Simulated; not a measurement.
# O4YbBi2Br, a composed functional: a self-consistent calculation at fixed positions

Program: an electronic-structure code (development build), plane waves with its own PAW datasets. The cell is a known structure type with other elements put in, then strained and with its atoms displaced. It was generated, and needn't be a real material.

## Input

Lengths are in Å, energies in eV and positions fractional. Keys for the starting density, mixing and convergence are left out.

```yaml
crystal:
  lattice:
    - [3.954042, 0.018456, -0.115547]
    - [0.018456, 3.78692, 0.032342]
    - [-0.282653, 0.079115, 9.321652]
  atoms:
    - { symbol: O, position: [0.492729, 0.031467, 0.839142] }
    - { symbol: O, position: [0.024655, 0.503939, 0.848138] }
    - { symbol: O, position: [0.530665, 0.999185, 0.1446] }
    - { symbol: O, position: [0.978438, 0.529656, 0.160273] }
    - { symbol: Yb, position: [0.041983, 0.026688, 0.987665] }
    - { symbol: Bi, position: [0.482431, 0.489461, 0.741637] }
    - { symbol: Bi, position: [0.515468, 0.48134, 0.252549] }
    - { symbol: Br, position: [0.9892, 0.022688, 0.487019] }
kpoints:
  mp_grid: { grid: [5, 5, 2], shift: [0.5, 0.5, 0.5] }
magnetization:
  spin_polarized: false
scf:
  occupations: { method: fermi_dirac, width: 0.1064 }
  lower_state_search: standard
hamiltonian:
  pseudopotentials: { kind: paw }
  xc: { exchange: r2scan, correlation: pbe }
basis:
  ecutwfc: 500
```

## Result

- Free energy: -43693.5613 eV per cell, -5461.6952 eV per atom (its zero depends on the PAW datasets)
- Energy extrapolated to zero smearing: -43693.4253 eV per cell
- Valence electrons: 85
- k-points at the start of the run: 25
- Spin: not polarised

Electrons near each atom are the smooth valence density's integral over a sphere (radii in Å: O 0.95, Yb 1.40, Bi 1.40, Br 1.40). The spheres may overlap, only waves up to 11 Å⁻¹ are summed, and the values aren't ionic charges.

| Atom | Electrons |
|---|---|
| O 1 | 5.86 |
| O 2 | 5.80 |
| O 3 | 5.78 |
| O 4 | 5.76 |
| Yb 5 | 21.98 |
| Bi 6 | 12.96 |
| Bi 7 | 12.86 |
| Br 8 | 6.10 |

Long-wave Fourier components of the smooth valence density, as its integral over the cell times exp(-iG·r), in electrons:

| h k l | d, Å | Re | Im |
|---|---|---|---|
| 0 0 1 | 9.308 | 28.5 | 1.35 |
| 0 0 2 | 4.654 | -5.12 | 2.88 |
| 1 0 0 | 3.949 | 2.78 | -4.07 |
| 0 1 0 | 3.786 | 3.14 | -5.26 |
| 1 0 -1 | 3.716 | 9.72 | -5.10 |
| 1 0 1 | 3.559 | 18.5 | -3.98 |
| 0 1 1 | 3.529 | 16.0 | -1.03 |
| 0 1 -1 | 3.486 | 13.5 | -3.67 |
| 1 0 -2 | 3.104 | 31.8 | -8.12 |
| 0 0 3 | 3.103 | -2.94 | 2.56 |
| 0 1 2 | 2.963 | 36.3 | 1.11 |
| 1 0 2 | 2.926 | 35.7 | -0.20 |
| 0 1 -2 | 2.912 | 31.8 | -4.51 |
| 1 1 0 | 2.747 | 13.6 | -2.85 |

This state isn't known to be the ground state.
